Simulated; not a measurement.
# B4H2Sn2, a composed functional: a self-consistent calculation at fixed positions

Program: an electronic-structure code (development build), plane waves with its own PAW datasets. The cell is a known structure type with other elements put in, then strained and with its atoms displaced. It was generated, and needn't be a real material.

## Input

Lengths are in Å, energies in eV and positions fractional. Keys for the starting density, mixing and convergence are left out.

```yaml
crystal:
  lattice:
    - [5.41731, 0.148798, -0.048858]
    - [0.132279, 4.675431, -0.000563]
    - [-0.029708, -0.000385, 3.242065]
  atoms:
    - { symbol: B, position: [0.616695, 0.994449, 0.016549] }
    - { symbol: B, position: [0.117839, 0.017683, 0.443381] }
    - { symbol: H, position: [0.494207, 0.172177, 0.994457] }
    - { symbol: H, position: [0.993449, 0.805836, 0.545915] }
    - { symbol: Sn, position: [0.00283, 0.238411, 0.012182] }
    - { symbol: Sn, position: [0.516726, 0.759809, 0.472367] }
    - { symbol: B, position: [0.302375, 0.487324, 0.99514] }
    - { symbol: B, position: [0.815047, 0.529638, 0.511213] }
kpoints:
  mp_grid: { grid: [4, 4, 6], shift: [0.0, 0.0, 0.0] }
magnetization:
  spin_polarized: false
scf:
  occupations: { method: tetrahedron }
  lower_state_search: "off"
hamiltonian:
  pseudopotentials: { kind: paw }
  xc: { exchange: { rpbe: 0.47, rpw86: 0.53 }, correlation: pbe }
basis:
  ecutwfc: 420
```

## Result

- Free energy: -12756.2643 eV per cell, -1594.5330 eV per atom (its zero depends on the PAW datasets)
- Valence electrons: 42
- k-points at the start of the run: 52
- Spin: not polarised

Electrons near each atom are the smooth valence density's integral over a sphere (radii in Å: B 1.15, H 0.66, Sn 1.40). The spheres may overlap, only waves up to 11 Å⁻¹ are summed, and the values aren't ionic charges.

| Atom | Electrons |
|---|---|
| B 1 | 3.44 |
| B 2 | 3.33 |
| H 3 | 0.95 |
| H 4 | 0.77 |
| Sn 5 | 13.21 |
| Sn 6 | 13.19 |
| B 7 | 2.62 |
| B 8 | 2.91 |

Long-wave Fourier components of the smooth valence density, as its integral over the cell times exp(-iG·r), in electrons:

| h k l | d, Å | Re | Im |
|---|---|---|---|
| 1 0 0 | 5.410 | 0.21 | 0.96 |
| 0 1 0 | 4.670 | 2.29 | 0.12 |
| 1 1 0 | 3.637 | -2.01 | -17.4 |
| 1 -1 0 | 3.442 | 1.63 | 16.9 |
| 0 0 1 | 3.242 | 0.21 | -2.53 |
| 1 0 -1 | 2.803 | 11.3 | -2.19 |
| 1 0 1 | 2.759 | 11.0 | -0.82 |
| 2 0 0 | 2.705 | 14.6 | -2.72 |
| 0 1 1 | 2.664 | 0.84 | -16.4 |
| 0 1 -1 | 2.662 | -0.20 | -15.0 |
| 1 1 -1 | 2.434 | 2.29 | 2.64 |
| 1 1 1 | 2.406 | -1.64 | 2.65 |
| 2 1 0 | 2.400 | 3.83 | -3.24 |
| 1 -1 -1 | 2.374 | -2.75 | 2.97 |

This state isn't known to be the ground state.
